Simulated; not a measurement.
# Zr2Ru4, PBE: a self-consistent calculation at fixed positions

Program: an electronic-structure code (development build), plane waves with its own PAW datasets. The cell is a known structure type with other elements put in, at an estimated volume. It was generated, and needn't be a real material.

## Input

Lengths are in Å, energies in eV and positions fractional. Keys for the starting density, mixing and convergence are left out.

```yaml
crystal:
  lattice:
    - [0.0, 3.584347, 3.584347]
    - [3.584347, 0.0, 3.584347]
    - [3.584347, 3.584347, 0.0]
  atoms:
    - { symbol: Zr, position: [0.0, 0.0, 0.0] }
    - { symbol: Zr, position: [0.25, 0.25, 0.25] }
    - { symbol: Ru, position: [0.625, 0.625, 0.625] }
    - { symbol: Ru, position: [0.125, 0.625, 0.625] }
    - { symbol: Ru, position: [0.625, 0.625, 0.125] }
    - { symbol: Ru, position: [0.625, 0.125, 0.625] }
kpoints:
  mp_grid: { grid: [4, 4, 4], shift: [0.0, 0.0, 0.0] }
magnetization:
  spin_polarized: false
scf:
  occupations: { method: fermi_dirac }
  lower_state_search: "off"
hamiltonian:
  pseudopotentials: { kind: paw }
  xc: pbe
basis:
  ecutwfc: 420
```

## Result

- Free energy: -31884.0530 eV per cell, -5314.0088 eV per atom (its zero depends on the PAW datasets)
- Energy extrapolated to zero smearing: -31883.9367 eV per cell
- Valence electrons: 88
- k-points at the start of the run: 8
- Spin: not polarised

Electrons near each atom are the smooth valence density's integral over a sphere (radii in Å: Zr 1.40, Ru 1.40). The spheres may overlap, only waves up to 11 Å⁻¹ are summed, and the values aren't ionic charges.

| Atom | Electrons |
|---|---|
| Zr 1 | 10.18 |
| Zr 2 | 10.18 |
| Ru 3 | 15.63 |
| Ru 4 | 15.63 |
| Ru 5 | 15.63 |
| Ru 6 | 15.63 |

Long-wave Fourier components of the smooth valence density, as the integral over the cell of the density times exp(-iG·r), in electrons:

| h k l | d, Å | Re | Im |
|---|---|---|---|
| 0 0 1 | 4.139 | -9.11 | 9.11 |
| 0 1 0 | 4.139 | -9.11 | 9.11 |
| 1 0 0 | 4.139 | -9.11 | 9.11 |
| 1 1 1 | 4.139 | -9.11 | -9.11 |
| 0 1 -1 | 2.534 | 9.37 | 0.00 |
| 1 0 -1 | 2.534 | 9.37 | 0.00 |
| 1 1 2 | 2.534 | 9.37 | 0.00 |
| 1 -1 0 | 2.534 | 9.37 | 0.00 |
| 1 2 1 | 2.534 | 9.37 | 0.00 |
| 2 1 1 | 2.534 | 9.37 | 0.00 |
| 0 1 2 | 2.161 | 12.9 | 12.9 |
| 0 2 1 | 2.161 | 12.9 | 12.9 |
| 1 0 2 | 2.161 | 12.9 | 12.9 |
| 1 1 -1 | 2.161 | 12.9 | -12.9 |

This state isn't known to be the ground state.
